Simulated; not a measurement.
# Ce4Co2InSn4, PBE: a self-consistent calculation at fixed positions

Program: an electronic-structure code (development build), plane waves with its own PAW datasets. The cell is a known structure type with other elements put in, then strained and with its atoms displaced. It was generated, and needn't be a real material.

## Input

Lengths are in Å, energies in eV and positions fractional. Keys for the starting density, mixing and convergence are left out.

```yaml
crystal:
  lattice:
    - [-0.010462, 4.488351, 0.051574]
    - [8.41162, -2.2634, 0.091443]
    - [2.205511, -0.087619, -7.315944]
  atoms:
    - { symbol: Ce, position: [0.327365, 0.67927, 0.937757] }
    - { symbol: Ce, position: [0.650503, 0.309548, 0.06227] }
    - { symbol: Ce, position: [0.582284, 0.166518, 0.625933] }
    - { symbol: Ce, position: [0.426102, 0.810148, 0.378189] }
    - { symbol: Co, position: [0.220666, 0.437287, 0.385021] }
    - { symbol: Co, position: [0.78027, 0.550542, 0.635138] }
    - { symbol: In, position: [0.991785, 0.011389, 0.984303] }
    - { symbol: Sn, position: [0.078895, 0.128236, 0.364192] }
    - { symbol: Sn, position: [0.925699, 0.866796, 0.665938] }
    - { symbol: Sn, position: [0.185844, 0.425345, 0.709876] }
    - { symbol: Sn, position: [0.778315, 0.571222, 0.289219] }
kpoints:
  mp_grid: { grid: [4, 3, 3], shift: [0.0, 0.0, 0.0] }
magnetization:
  spin_polarized: false
scf:
  occupations: { method: fermi_dirac }
  lower_state_search: "off"
hamiltonian:
  pseudopotentials: { kind: paw }
  xc: pbe
basis:
  ecutwfc: 420
```

## Result

- Free energy: -66253.7398 eV per cell, -6023.0673 eV per atom (its zero depends on the PAW datasets)
- Energy extrapolated to zero smearing: -66253.2194 eV per cell
- Valence electrons: 151
- k-points at the start of the run: 19
- Spin: not polarised

Electrons near each atom are the smooth valence density's integral over a sphere (radii in Å: Ce 1.40, Co 1.39, In 1.40, Sn 1.40). The spheres may overlap, only waves up to 11 Å⁻¹ are summed, and the values aren't ionic charges.

| Atom | Electrons |
|---|---|
| Ce 1 | 9.30 |
| Ce 2 | 9.30 |
| Ce 3 | 9.35 |
| Ce 4 | 9.31 |
| Co 5 | 16.70 |
| Co 6 | 16.69 |
| In 7 | 11.41 |
| Sn 8 | 12.46 |
| Sn 9 | 12.47 |
| Sn 10 | 12.56 |
| Sn 11 | 12.49 |

Long-wave Fourier components of the smooth valence density, as its integral over the cell times exp(-iG·r), in electrons:

| h k l | d, Å | Re | Im |
|---|---|---|---|
| 0 1 0 | 8.082 | -23.4 | -1.63 |
| 0 0 1 | 7.345 | -27.7 | 4.16 |
| 0 1 1 | 6.379 | 8.67 | 2.02 |
| 0 1 -1 | 4.816 | 21.8 | 0.17 |
| 1 0 0 | 4.326 | 19.3 | 0.72 |
| 1 -1 0 | 4.322 | 17.9 | 1.64 |
| 0 2 1 | 4.042 | -18.3 | 1.57 |
| 0 2 0 | 4.041 | 24.2 | -1.40 |
| 1 -1 -1 | 3.891 | -12.7 | 0.21 |
| 1 0 1 | 3.815 | -13.1 | 6.45 |
| 0 1 2 | 3.755 | 16.2 | -2.14 |
| 0 0 2 | 3.672 | -5.36 | 2.82 |
| 1 0 -1 | 3.646 | 4.65 | -2.58 |
| 1 -1 1 | 3.578 | 2.22 | -2.76 |

This state isn't known to be the ground state.
